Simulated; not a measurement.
# Se6Mn2U2, r2SCAN +U: a self-consistent calculation at fixed positions

Program: an electronic-structure code (development build), plane waves with its own PAW datasets. The cell matches entry 1532578 of the Crystallography Open Database, at 1.026 times its volume per atom.

## Input

Lengths are in Å, energies in eV and positions fractional. Keys for the starting density, mixing and convergence are left out.

```yaml
crystal:
  lattice:
    - [3.964652, 0.0, 0.0]
    - [1.982326, -6.406882, 0.0]
    - [0.0, 0.0, -9.226313]
  atoms:
    - { symbol: Se, position: [0.08702, 0.82596, 0.75] }
    - { symbol: Se, position: [0.91298, 0.17404, 0.25] }
    - { symbol: Mn, position: [0.0, 0.0, 0.0], spin: 2.25 }
    - { symbol: Mn, position: [0.0, 0.0, 0.5], spin: 2.25 }
    - { symbol: U, position: [0.74949, 0.50102, 0.75], spin: 1.0 }
    - { symbol: U, position: [0.25051, 0.49898, 0.25], spin: 1.0 }
    - { symbol: Se, position: [0.35334, 0.29332, 0.93962] }
    - { symbol: Se, position: [0.64666, 0.70668, 0.43962] }
    - { symbol: Se, position: [0.64666, 0.70668, 0.06038] }
    - { symbol: Se, position: [0.35334, 0.29332, 0.56038] }
kpoints:
  mp_grid: { grid: [5, 3, 2], shift: [0.5, 0.0, 0.0] }
magnetization:
  spin_polarized: true
  magnetic_field: -113.34
scf:
  occupations: { method: fermi_dirac }
hamiltonian:
  pseudopotentials: { kind: paw }
  xc: r2scan
  hubbard:
    projectors: all-electron-ortho-atomic
    sites:
      - { species: Mn, l: d, u_eff: 5.49 }
      - { species: U, l: f, u_eff: 7.33 }
basis:
  ecutwfc: 500
```

## Result

- Free energy: -68882.5781 eV per cell, -6888.2578 eV per atom (its zero depends on the PAW datasets)
- Energy extrapolated to zero smearing: -68882.5779 eV per cell
- Valence electrons: 154
- k-points at the start of the run: 16
- Spin: collinear
- Total spin moment of the cell: about -14.0 μB

Electrons near each atom are the smooth valence density's integral over a sphere (radii in Å: Se 1.40, Mn 1.40, U 1.40). The spheres may overlap, only waves up to 11 Å⁻¹ are summed, and the values aren't ionic charges. The spin moments are the program's own, from other spheres that don't overlap.

| Atom | Electrons | Spin moment, μB |
|---|---|---|
| Se 1 | 15.29 | 0.04 |
| Se 2 | 15.29 | 0.04 |
| Mn 3 | 13.83 | -4.54 |
| Mn 4 | 13.83 | -4.54 |
| U 5 | 10.60 | -1.99 |
| U 6 | 10.60 | -1.99 |
| Se 7 | 15.18 | 0.02 |
| Se 8 | 15.18 | 0.02 |
| Se 9 | 15.18 | 0.02 |
| Se 10 | 15.18 | 0.02 |

Long-wave Fourier components of the smooth valence density, as the integral over the cell of the density times exp(-iG·r), in electrons:

| h k l | d, Å | Re | Im |
|---|---|---|---|
| 0 1 0 | 6.407 | 2.88 | 0.00 |
| 0 1 1 | 5.263 | -5.08 | 0.00 |
| 0 1 -1 | 5.263 | 5.08 | 0.00 |
| 0 0 2 | 4.613 | 19.2 | 0.00 |
| 1 0 0 | 3.788 | 14.0 | 0.00 |
| 1 1 0 | 3.788 | 14.0 | 0.00 |
| 0 1 2 | 3.744 | 16.2 | 0.00 |
| 0 1 -2 | 3.744 | 16.2 | 0.00 |
| 1 0 1 | 3.504 | 13.4 | 0.00 |
| 1 0 -1 | 3.504 | -13.4 | 0.00 |
| 1 1 1 | 3.504 | -13.4 | 0.00 |
| 1 1 -1 | 3.504 | 13.4 | 0.00 |
| 0 2 0 | 3.203 | -19.1 | 0.00 |
| 0 2 1 | 3.026 | -26.3 | 0.00 |

This state isn't known to be the ground state. An open f shell has many self-consistent states, and a run often ends in a higher one.
